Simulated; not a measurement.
# K4S4Mn2, a composed functional: a self-consistent calculation at fixed positions

Program: an electronic-structure code (development build), plane waves with its own PAW datasets. The cell is a known structure type with other elements put in, then strained and with its atoms displaced. It was generated, and needn't be a real material.

## Input

Lengths are in Å, energies in eV and positions fractional. Keys for the starting density, mixing and convergence are left out.

```yaml
crystal:
  lattice:
    - [-0.037856, 0.075746, 6.451907]
    - [6.77821, 0.033103, -0.042336]
    - [3.438901, 6.483464, -3.168132]
  atoms:
    - { symbol: K, position: [0.134034, 0.20086, 0.283122] }
    - { symbol: K, position: [0.848258, 0.82705, 0.688334] }
    - { symbol: K, position: [0.34773, 0.476863, 0.704613] }
    - { symbol: K, position: [0.642848, 0.514622, 0.297774] }
    - { symbol: S, position: [0.893815, 0.291039, 0.781602] }
    - { symbol: S, position: [0.092934, 0.719332, 0.200842] }
    - { symbol: S, position: [0.593556, 0.096534, 0.200357] }
    - { symbol: S, position: [0.407833, 0.922131, 0.797066] }
    - { symbol: Mn, position: [0.252108, 0.009164, 0.985886] }
    - { symbol: Mn, position: [0.763226, 0.005787, 0.996713] }
kpoints:
  mp_grid: { grid: [3, 3, 3], shift: [0.0, 0.0, 0.0] }
magnetization:
  spin_polarized: false
scf:
  occupations: { method: fermi_dirac }
  lower_state_search: "off"
hamiltonian:
  pseudopotentials: { kind: paw }
  xc: { exchange: { slater: 0.21, b88: 0.79 }, correlation: lyp }
basis:
  ecutwfc: 420
```

## Result

- Free energy: -17481.0877 eV per cell, -1748.1088 eV per atom (its zero depends on the PAW datasets)
- Energy extrapolated to zero smearing: -17480.8574 eV per cell
- Valence electrons: 90
- k-points at the start of the run: 14
- Spin: not polarised

Electrons near each atom are the smooth valence density's integral over a sphere (radii in Å: K 1.40, S 1.32, Mn 1.40). The spheres may overlap, only waves up to 11 Å⁻¹ are summed, and the values aren't ionic charges.

| Atom | Electrons |
|---|---|
| K 1 | 7.82 |
| K 2 | 7.82 |
| K 3 | 7.83 |
| K 4 | 7.83 |
| S 5 | 5.29 |
| S 6 | 5.28 |
| S 7 | 5.25 |
| S 8 | 5.28 |
| Mn 9 | 14.30 |
| Mn 10 | 14.34 |

Long-wave Fourier components of the smooth valence density, as its integral over the cell times exp(-iG·r), in electrons:

| h k l | d, Å | Re | Im |
|---|---|---|---|
| 0 0 1 | 6.503 | 24.2 | 1.27 |
| 0 1 1 | 6.035 | 24.6 | 0.61 |
| 0 1 0 | 5.986 | 24.2 | -2.60 |
| 1 0 0 | 5.835 | 1.00 | 0.59 |
| 1 0 -1 | 5.724 | -0.46 | -0.63 |
| 1 -1 -1 | 4.701 | 0.69 | -0.43 |
| 1 1 0 | 4.644 | 0.57 | 0.81 |
| 1 -1 0 | 3.829 | 7.89 | 0.86 |
| 1 1 1 | 3.823 | -5.93 | -0.96 |
| 1 -1 -2 | 3.791 | -6.85 | 0.08 |
| 1 1 -1 | 3.737 | 6.57 | -0.07 |
| 0 1 2 | 3.669 | 31.7 | 2.46 |
| 1 0 1 | 3.639 | 1.21 | -1.56 |
| 0 1 -1 | 3.636 | 31.8 | -3.58 |

This state isn't known to be the ground state.
